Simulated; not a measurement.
# YN, a composed functional: a self-consistent calculation at fixed positions

Program: an electronic-structure code (development build), plane waves with its own PAW datasets. The cell is a known structure type with other elements put in, at an estimated volume. It was generated, and needn't be a real material.

## Input

Lengths are in Å, energies in eV and positions fractional. Keys for the starting density, mixing and convergence are left out.

```yaml
crystal:
  lattice:
    - [0.0, 2.446942, 2.446942]
    - [2.446942, 0.0, 2.446942]
    - [2.446942, 2.446942, 0.0]
  atoms:
    - { symbol: "Y", position: [0.0, 0.0, 0.0] }
    - { symbol: "N", position: [0.5, 0.5, 0.5] }
kpoints:
  mp_grid: { grid: [4, 4, 4], shift: [0, 0, 0] }
magnetization:
  spin_polarized: false
scf:
  occupations: { method: fermi_dirac }
hamiltonian:
  pseudopotentials: { kind: paw }
  xc:
    exchange: hjs_pbesol
    correlation: pbesol
    exx: { coeff: 0.249, omega: 0.274 }
basis:
  ecutwfc: 420
```

## Result

The hybrid ran on the mesh above. Its free energy and density were then corrected to a 6×6×6 mesh, by adding the change that a PBEsol run showed between the two meshes.

- Free energy: -4196.0608 eV per cell, -2098.0304 eV per atom (its zero depends on the PAW datasets)
- Valence electrons: 16
- k-points at the start of the run: 8
- Spin: not polarised

Electrons near each atom are the smooth valence density's integral over a sphere (radii in Å: Y 1.40, N 1.02). The spheres may overlap, only waves up to 11 Å⁻¹ are summed, and the values aren't ionic charges.

| Atom | Electrons |
|---|---|
| Y 1 | 9.00 |
| N 2 | 4.86 |

Long-wave Fourier components of the smooth valence density, as its integral over the cell times exp(-iG·r), in electrons:

| h k l | d, Å | Re | Im |
|---|---|---|---|
| 0 0 1 | 2.825 | 1.56 | 0.00 |
| 0 1 0 | 2.825 | 1.56 | 0.00 |
| 1 0 0 | 2.825 | 1.56 | 0.00 |
| 1 1 1 | 2.825 | 1.56 | 0.00 |
| 0 1 1 | 2.447 | 6.93 | 0.00 |
| 1 0 1 | 2.447 | 6.93 | 0.00 |
| 1 1 0 | 2.447 | 6.93 | 0.00 |
| 0 1 -1 | 1.730 | 3.43 | 0.00 |
| 1 0 -1 | 1.730 | 3.43 | 0.00 |
| 1 1 2 | 1.730 | 3.43 | 0.00 |
| 1 2 1 | 1.730 | 3.43 | 0.00 |
| 1 -1 0 | 1.730 | 3.43 | 0.00 |
| 2 1 1 | 1.730 | 3.43 | 0.00 |
| 0 1 2 | 1.476 | 0.29 | 0.00 |

This state isn't known to be the ground state.
